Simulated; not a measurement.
# Cl12Ga4, r2SCAN: a self-consistent calculation at fixed positions

Program: an electronic-structure code (development build), plane waves with its own PAW datasets. The cell is a slab in vacuum. It was generated, and needn't be a real material.

## Input

Lengths are in Å, energies in eV and positions fractional. Keys for the starting density, mixing and convergence are left out.

```yaml
crystal:
  lattice:
    - [6.798444, 0.0, 0.0]
    - [-0.176971, -7.146134, 0.0]
    - [0.0, 0.0, 25.76787726]
  atoms:
    - { symbol: Cl, position: [0.661306, 0.383846, 0.44979631] }
    - { symbol: Cl, position: [0.217104, 0.880164, 0.65025775] }
    - { symbol: Cl, position: [0.87923, 0.134764, 0.36393387] }
    - { symbol: Cl, position: [0.429399, 0.642106, 0.55802697] }
    - { symbol: Cl, position: [0.767119, 0.626784, 0.32986807] }
    - { symbol: Cl, position: [0.327299, 0.152552, 0.53330274] }
    - { symbol: Cl, position: [0.779217, 0.88139, 0.47313592] }
    - { symbol: Cl, position: [0.31523, 0.405174, 0.67013193] }
    - { symbol: Cl, position: [0.174979, 0.53149, 0.43352386] }
    - { symbol: Cl, position: [0.701559, 0.037498, 0.62468974] }
    - { symbol: Cl, position: [0.38323, 0.009794, 0.38129144] }
    - { symbol: Cl, position: [0.930048, 0.515894, 0.57324034] }
    - { symbol: Ga, position: [0.878676, 0.439372, 0.3911122] }
    - { symbol: Ga, position: [0.434608, 0.958956, 0.5855343] }
    - { symbol: Ga, position: [0.640554, 0.060822, 0.4189633] }
    - { symbol: Ga, position: [0.191815, 0.563477, 0.6111136] }
kpoints:
  mp_grid: { grid: [3, 3, 1], shift: [0.0, 0.5, 0.0] }
magnetization:
  spin_polarized: false
scf:
  occupations: { method: fermi_dirac }
  lower_state_search: "off"
hamiltonian:
  pseudopotentials: { kind: paw }
  xc: r2scan
efield:
  axis: 3
  dipole_correction: true
basis:
  ecutwfc: 500
```

## Result

- Free energy: -28183.1682 eV per cell, -1761.4480 eV per atom (its zero depends on the PAW datasets)
- Energy extrapolated to zero smearing: -28183.1682 eV per cell
- Valence electrons: 136
- k-points at the start of the run: 5
- Spin: not polarised

Electrons near each atom are the smooth valence density's integral over a sphere (radii in Å: Cl 1.28, Ga 1.40). The spheres may overlap, only waves up to 11 Å⁻¹ are summed, and the values aren't ionic charges.

| Atom | Electrons |
|---|---|
| Cl 1 | 6.28 |
| Cl 2 | 6.23 |
| Cl 3 | 6.29 |
| Cl 4 | 6.29 |
| Cl 5 | 6.19 |
| Cl 6 | 6.29 |
| Cl 7 | 6.24 |
| Cl 8 | 6.28 |
| Cl 9 | 6.15 |
| Cl 10 | 6.24 |
| Cl 11 | 6.31 |
| Cl 12 | 6.30 |
| Ga 13 | 12.22 |
| Ga 14 | 12.40 |
| Ga 15 | 12.54 |
| Ga 16 | 12.59 |

Long-wave Fourier components of the smooth valence density, as its integral over the cell times exp(-iG·r), in electrons:

| h k l | d, Å | Re | Im |
|---|---|---|---|
| 0 0 1 | 25.768 | -107 | 1.92 |
| 0 0 2 | 12.884 | 39.1 | -1.59 |
| 0 0 3 | 8.589 | 23.8 | -0.92 |
| 0 1 0 | 7.146 | -0.79 | -0.74 |
| 0 1 1 | 6.886 | -10.5 | 1.28 |
| 0 1 -1 | 6.886 | 8.40 | 0.88 |
| 1 0 0 | 6.796 | -10.1 | 2.23 |
| 1 0 1 | 6.572 | 41.3 | -10.9 |
| 1 0 -1 | 6.572 | -21.2 | 5.35 |
| 0 0 4 | 6.442 | -51.8 | 3.40 |
| 0 1 2 | 6.249 | 21.1 | -1.35 |
| 0 1 -2 | 6.249 | -13.3 | -1.44 |
| 1 0 2 | 6.011 | -51.2 | 14.6 |
| 1 0 -2 | 6.011 | 32.2 | -7.32 |

This state isn't known to be the ground state.
